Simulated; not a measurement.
# Rb2P6Ge, a composed functional: a self-consistent calculation at fixed positions

Program: an electronic-structure code (development build), plane waves with its own PAW datasets. The cell is a known structure type with other elements put in, at an estimated volume. It was generated, and needn't be a real material.

## Input

Lengths are in Å, energies in eV and positions fractional. Keys for the starting density, mixing and convergence are left out.

```yaml
crystal:
  lattice:
    - [6.302715, 0.0, 0.0]
    - [-3.151357, 5.458314, 0.0]
    - [0.0, 0.0, 5.187286]
  atoms:
    - { symbol: Rb, position: [0.3333, 0.6667, 0.695] }
    - { symbol: Rb, position: [0.6667, 0.3333, 0.305] }
    - { symbol: P, position: [0.144, 0.856, 0.213] }
    - { symbol: P, position: [0.144, 0.288, 0.213] }
    - { symbol: P, position: [0.712, 0.856, 0.213] }
    - { symbol: P, position: [0.856, 0.144, 0.787] }
    - { symbol: P, position: [0.288, 0.144, 0.787] }
    - { symbol: P, position: [0.856, 0.712, 0.787] }
    - { symbol: Ge, position: [0.0, 0.0, 0.0] }
kpoints:
  mp_grid: { grid: [4, 4, 4], shift: [0.0, 0.0, 0.0] }
magnetization:
  spin_polarized: false
scf:
  occupations: { method: fermi_dirac }
  lower_state_search: "off"
hamiltonian:
  pseudopotentials: { kind: paw }
  xc:
    exchange: { pbe: { weight: 1.0, kappa: 0.783, mu: 0.1572 } }
    correlation: pbesol
basis:
  ecutwfc: 420
```

## Result

- Free energy: -15207.5332 eV per cell, -1689.7259 eV per atom (its zero depends on the PAW datasets)
- Energy extrapolated to zero smearing: -15207.4270 eV per cell
- Valence electrons: 62
- k-points at the start of the run: 24
- Spin: not polarised

Electrons near each atom are the smooth valence density's integral over a sphere (radii in Å: Rb 1.40, P 1.39, Ge 1.40). The spheres may overlap, only waves up to 11 Å⁻¹ are summed, and the values aren't ionic charges.

| Atom | Electrons |
|---|---|
| Rb 1 | 7.54 |
| Rb 2 | 7.54 |
| P 3 | 4.83 |
| P 4 | 4.83 |
| P 5 | 4.83 |
| P 6 | 4.83 |
| P 7 | 4.83 |
| P 8 | 4.83 |
| Ge 9 | 16.36 |

Long-wave Fourier components of the smooth valence density, as its integral over the cell times exp(-iG·r), in electrons:

| h k l | d, Å | Re | Im |
|---|---|---|---|
| 0 1 0 | 5.458 | 12.7 | 0.00 |
| 1 0 0 | 5.458 | 12.7 | 0.00 |
| 1 -1 0 | 5.458 | 12.7 | 0.00 |
| 0 0 1 | 5.187 | 12.5 | 0.00 |
| 0 1 1 | 3.760 | 8.13 | 0.00 |
| 0 1 -1 | 3.760 | 19.5 | 0.00 |
| 1 0 1 | 3.760 | 19.5 | 0.00 |
| 1 0 -1 | 3.760 | 8.13 | 0.00 |
| 1 -1 1 | 3.760 | 8.13 | 0.00 |
| 1 -1 -1 | 3.760 | 19.5 | 0.00 |
| 1 1 0 | 3.151 | 15.6 | 0.00 |
| 1 -2 0 | 3.151 | 15.6 | 0.00 |
| 2 -1 0 | 3.151 | 15.6 | 0.00 |
| 0 2 0 | 2.729 | 1.91 | 0.00 |

This state isn't known to be the ground state.
